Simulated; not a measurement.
# Cs4Ge2Ag4, a composed functional: a self-consistent calculation at fixed positions

Program: an electronic-structure code (development build), plane waves with its own PAW datasets. The cell is a known structure type with other elements put in, at an estimated volume. It was generated, and needn't be a real material.

## Input

Lengths are in Å, energies in eV and positions fractional. Keys for the starting density, mixing and convergence are left out.

```yaml
crystal:
  lattice:
    - [0.0, 0.0, 6.218893]
    - [7.089598, -3.744785, 3.109446]
    - [7.089598, 3.744785, -3.109446]
  atoms:
    - { symbol: Cs, position: [0.3364, 0.0147, 0.6875] }
    - { symbol: Cs, position: [0.6636, 0.9853, 0.3125] }
    - { symbol: Cs, position: [0.1636, 0.6875, 0.0147] }
    - { symbol: Cs, position: [0.8364, 0.3125, 0.9853] }
    - { symbol: Ge, position: [0.25, 0.5, 0.5] }
    - { symbol: Ge, position: [0.75, 0.5, 0.5] }
    - { symbol: Ag, position: [0.348, 0.7393, 0.4353] }
    - { symbol: Ag, position: [0.652, 0.2607, 0.5647] }
    - { symbol: Ag, position: [0.152, 0.4353, 0.7393] }
    - { symbol: Ag, position: [0.848, 0.5647, 0.2607] }
kpoints:
  mp_grid: { grid: [2, 2, 2], shift: [0, 0, 0] }
magnetization:
  spin_polarized: false
scf:
  occupations: { method: fermi_dirac }
hamiltonian:
  pseudopotentials: { kind: paw }
  xc:
    exchange: pbe
    correlation: pbe
    exx: { coeff: 0.255, omega: 0.293 }
basis:
  ecutwfc: 420
```

## Result

The hybrid ran on the mesh above. Its free energy and density were then corrected to a 4×3×3 mesh, by adding the change that a PBE run showed between the two meshes.

- Free energy: -61664.8018 eV per cell, -6166.4802 eV per atom (its zero depends on the PAW datasets)
- Valence electrons: 140
- k-points at the start of the run: 5
- Spin: not polarised

Electrons near each atom are the smooth valence density's integral over a sphere (radii in Å: Cs 1.40, Ge 1.40, Ag 1.40). The spheres may overlap, only waves up to 11 Å⁻¹ are summed, and the values aren't ionic charges.

| Atom | Electrons |
|---|---|
| Cs 1 | 6.71 |
| Cs 2 | 6.71 |
| Cs 3 | 6.71 |
| Cs 4 | 6.71 |
| Ge 5 | 13.62 |
| Ge 6 | 13.62 |
| Ag 7 | 18.35 |
| Ag 8 | 18.35 |
| Ag 9 | 18.35 |
| Ag 10 | 18.35 |

Long-wave Fourier components of the smooth valence density, as its integral over the cell times exp(-iG·r), in electrons:

| h k l | d, Å | Re | Im |
|---|---|---|---|
| 0 1 1 | 7.090 | 49.6 | 0.00 |
| 0 1 0 | 6.622 | -51.5 | 0.00 |
| 0 0 1 | 6.622 | -51.5 | 0.00 |
| 0 2 1 | 3.997 | -28.7 | 0.00 |
| 0 1 2 | 3.997 | -28.7 | 0.00 |
| 1 0 -2 | 3.966 | -28.2 | 0.00 |
| 1 1 1 | 3.966 | -28.2 | 0.00 |
| 1 2 0 | 3.966 | 28.2 | 0.00 |
| 1 -1 -1 | 3.966 | 28.2 | 0.00 |
| 0 1 -1 | 3.745 | -5.89 | 0.00 |
| 0 2 2 | 3.545 | -25.2 | 0.00 |
| 0 2 0 | 3.311 | 13.9 | 0.00 |
| 0 0 2 | 3.311 | 13.9 | 0.00 |
| 1 0 1 | 3.129 | 34.9 | 0.00 |

This state isn't known to be the ground state.
